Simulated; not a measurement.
# B, r2SCAN: a self-consistent calculation at fixed positions

Program: an electronic-structure code (development build), plane waves with its own PAW datasets. The system is an isolated atom, molecule or cluster in a periodic box.

## Input

Lengths are in Å, energies in eV and positions fractional. Keys for the starting density, mixing and convergence are left out.

```yaml
crystal:
  lattice:
    - [8.365712, 0.0, 0.0]
    - [0.0, 8.365712, 0.0]
    - [0.0, 0.0, 8.365712]
  atoms:
    - { symbol: B, position: [0.5, 0.5, 0.5], spin: 1.0 }
kpoints:
  mp_grid: { grid: [1, 1, 1], shift: [0.0, 0.0, 0.0] }
magnetization:
  spin_polarized: true
scf:
  occupations: { method: gaussian, width: 0.0255 }
hamiltonian:
  pseudopotentials: { kind: paw }
  xc: r2scan
basis:
  ecutwfc: 500
```

## Result

- Free energy: -150.3618 eV per cell, -150.3618 eV per atom (its zero depends on the PAW datasets)
- Energy extrapolated to zero smearing: -150.3618 eV per cell
- Valence electrons: 3
- k-points at the start of the run: 1 (the crystal's symmetry wasn't imposed)
- Spin: collinear
- Total spin moment of the cell: about 1.0 μB

Electrons near each atom are the smooth valence density's integral over a sphere (radii in Å: B 1.15). The spheres may overlap, only waves up to 11 Å⁻¹ are summed, and the values aren't ionic charges. The spin moments are the program's own, from other spheres that don't overlap.

| Atom | Electrons | Spin moment, μB |
|---|---|---|
| B 1 | 1.89 | 1.00 |

Long-wave Fourier components of the smooth valence density, as its integral over the cell times exp(-iG·r), in electrons:

| h k l | d, Å | Re | Im |
|---|---|---|---|
| 0 0 1 | 8.366 | -2.63 | 0.00 |
| 0 1 0 | 8.366 | -2.63 | 0.00 |
| 1 0 0 | 8.366 | -2.63 | 0.00 |
| 0 1 1 | 5.915 | 2.21 | 0.00 |
| 0 1 -1 | 5.915 | 2.40 | 0.00 |
| 1 0 1 | 5.915 | 2.40 | 0.00 |
| 1 0 -1 | 5.915 | 2.21 | 0.00 |
| 1 1 0 | 5.915 | 2.40 | 0.00 |
| 1 -1 0 | 5.915 | 2.22 | 0.00 |
| 1 1 1 | 4.830 | -2.12 | 0.00 |
| 1 1 -1 | 4.830 | -2.12 | 0.00 |
| 1 -1 1 | 4.830 | -2.12 | 0.00 |
| 1 -1 -1 | 4.830 | -1.79 | 0.00 |
| 0 0 2 | 4.183 | 1.80 | 0.00 |

This state isn't known to be the ground state.
